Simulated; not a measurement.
# Rb2Cu2Sb2S6, PBE: a self-consistent calculation at fixed positions

Program: an electronic-structure code (development build), plane waves with its own PAW datasets. The cell is disordered. It was generated, and needn't be a real material.

## Input

Lengths are in Å, energies in eV and positions fractional. Keys for the starting density, mixing and convergence are left out.

```yaml
crystal:
  lattice:
    - [6.658161, -1.311159, -0.756583]
    - [-0.063329, 7.009436, -0.183447]
    - [-1.437047, -0.492215, 7.564804]
  atoms:
    - { symbol: Rb, position: [0.718972, 0.08119, 0.418544] }
    - { symbol: Rb, position: [0.306494, 0.332817, 0.537258] }
    - { symbol: Cu, position: [0.359922, 0.677406, 0.900104] }
    - { symbol: Cu, position: [0.929396, 0.154473, 0.056958] }
    - { symbol: Sb, position: [0.209911, 0.893746, 0.149638] }
    - { symbol: Sb, position: [0.842482, 0.485508, 0.826767] }
    - { symbol: S, position: [0.619513, 0.76784, 0.691042] }
    - { symbol: S, position: [0.394831, 0.130254, 0.928416] }
    - { symbol: S, position: [0.617125, 0.470573, 0.108797] }
    - { symbol: S, position: [0.019216, 0.534031, 0.210854] }
    - { symbol: S, position: [0.012045, 0.925641, 0.786095] }
    - { symbol: S, position: [0.079913, 0.828141, 0.456279] }
kpoints:
  mp_grid: { grid: [3, 3, 3], shift: [0.0, 0.5, 0.5] }
magnetization:
  spin_polarized: false
scf:
  occupations: { method: fermi_dirac }
  lower_state_search: "off"
hamiltonian:
  pseudopotentials: { kind: paw }
  xc: pbe
basis:
  ecutwfc: 420
```

## Result

- Free energy: -38163.3042 eV per cell, -3180.2754 eV per atom (its zero depends on the PAW datasets)
- Energy extrapolated to zero smearing: -38163.1889 eV per cell
- Valence electrons: 122
- k-points at the start of the run: 14
- Spin: not polarised

Electrons near each atom are the smooth valence density's integral over a sphere (radii in Å: Rb 1.40, Cu 1.40, Sb 1.40, S 1.32). The spheres may overlap, only waves up to 11 Å⁻¹ are summed, and the values aren't ionic charges.

| Atom | Electrons |
|---|---|
| Rb 1 | 7.46 |
| Rb 2 | 7.47 |
| Cu 3 | 18.01 |
| Cu 4 | 18.05 |
| Sb 5 | 12.91 |
| Sb 6 | 12.82 |
| S 7 | 5.09 |
| S 8 | 5.04 |
| S 9 | 5.00 |
| S 10 | 5.11 |
| S 11 | 5.04 |
| S 12 | 5.09 |

Long-wave Fourier components of the smooth valence density, as its integral over the cell times exp(-iG·r), in electrons:

| h k l | d, Å | Re | Im |
|---|---|---|---|
| 0 0 1 | 7.326 | 35.9 | 5.86 |
| 0 1 0 | 6.794 | 3.32 | 6.69 |
| 1 0 0 | 6.380 | 14.0 | -7.23 |
| 1 0 -1 | 5.749 | 11.9 | 7.13 |
| 0 1 -1 | 5.407 | 8.52 | 20.4 |
| 1 -1 0 | 5.306 | -10.2 | 6.23 |
| 0 1 1 | 4.643 | -11.9 | -14.4 |
| 1 -1 -1 | 4.598 | -6.62 | 4.50 |
| 1 0 1 | 4.220 | 3.76 | -16.1 |
| 1 1 -1 | 4.205 | 22.4 | -20.3 |
| 1 1 0 | 4.190 | 31.4 | -17.7 |
| 1 -1 1 | 4.049 | -14.8 | 12.0 |
| 1 0 -2 | 3.696 | -1.44 | 7.33 |
| 0 0 2 | 3.663 | 12.3 | 4.06 |

This state isn't known to be the ground state.
